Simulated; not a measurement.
# Pb3Li8, LDA: a self-consistent calculation at fixed positions

Program: an electronic-structure code (development build), plane waves with its own PAW datasets. The cell matches entry 8104021 of the Crystallography Open Database, at 1.049 times its volume per atom.

## Input

Lengths are in Å, energies in eV and positions fractional. Keys for the starting density, mixing and convergence are left out.

```yaml
crystal:
  lattice:
    - [4.833311, 0.0, 0.0]
    - [-2.416655, 4.185777, 0.0]
    - [-2.416655, 1.395259, 10.854709]
  atoms:
    - { symbol: Pb, position: [0.0, 0.0, 0.0] }
    - { symbol: Li, position: [0.2727, 0.7273, 0.8181] }
    - { symbol: Li, position: [0.7273, 0.2727, 0.1819] }
    - { symbol: Li, position: [0.3636, 0.6364, 0.0908] }
    - { symbol: Li, position: [0.6364, 0.3636, 0.9092] }
    - { symbol: Li, position: [0.0909, 0.9091, 0.2727] }
    - { symbol: Li, position: [0.9091, 0.0909, 0.7273] }
    - { symbol: Pb, position: [0.4545, 0.5455, 0.3635] }
    - { symbol: Pb, position: [0.5455, 0.4545, 0.6365] }
    - { symbol: Li, position: [0.1818, 0.8182, 0.5454] }
    - { symbol: Li, position: [0.8182, 0.1818, 0.4546] }
kpoints:
  mp_grid: { grid: [4, 4, 2], shift: [0.0, 0.0, 0.5] }
magnetization:
  spin_polarized: false
scf:
  occupations: { method: gaussian, width: 0.1198 }
  lower_state_search: "off"
hamiltonian:
  pseudopotentials: { kind: paw }
  xc: lda
basis:
  ecutwfc: 420
```

## Result

- Free energy: -36424.3259 eV per cell, -3311.3024 eV per atom (its zero depends on the PAW datasets)
- Energy extrapolated to zero smearing: -36424.3117 eV per cell
- Valence electrons: 66
- k-points at the start of the run: 10
- Spin: not polarised

Electrons near each atom are the smooth valence density's integral over a sphere (radii in Å: Pb 1.40, Li 1.40). The spheres may overlap, only waves up to 11 Å⁻¹ are summed, and the values aren't ionic charges.

| Atom | Electrons |
|---|---|
| Pb 1 | 12.11 |
| Li 2 | 2.46 |
| Li 3 | 2.46 |
| Li 4 | 2.61 |
| Li 5 | 2.61 |
| Li 6 | 2.62 |
| Li 7 | 2.62 |
| Pb 8 | 12.13 |
| Pb 9 | 12.13 |
| Li 10 | 2.58 |
| Li 11 | 2.58 |

Long-wave Fourier components of the smooth valence density, as the integral over the cell of the density times exp(-iG·r), in electrons:

| h k l | d, Å | Re | Im |
|---|---|---|---|
| 0 0 1 | 10.855 | -3.19 | 0.00 |
| 0 0 2 | 5.427 | 6.36 | 0.00 |
| 1 0 0 | 4.152 | -7.00 | 0.00 |
| 1 -1 -1 | 4.152 | -7.00 | 0.00 |
| 0 1 0 | 4.152 | -7.00 | 0.00 |
| 1 0 -1 | 4.054 | 20.4 | 0.00 |
| 1 -1 0 | 4.054 | 20.3 | 0.00 |
| 0 1 1 | 4.054 | 20.4 | 0.00 |
| 1 -1 -2 | 3.723 | 12.9 | 0.00 |
| 0 1 -1 | 3.723 | 12.9 | 0.00 |
| 1 0 1 | 3.723 | 12.9 | 0.00 |
| 0 0 3 | 3.618 | 18.8 | 0.00 |
| 1 0 -2 | 3.521 | 4.88 | 0.00 |
| 1 -1 1 | 3.521 | 4.88 | 0.00 |

This state isn't known to be the ground state.
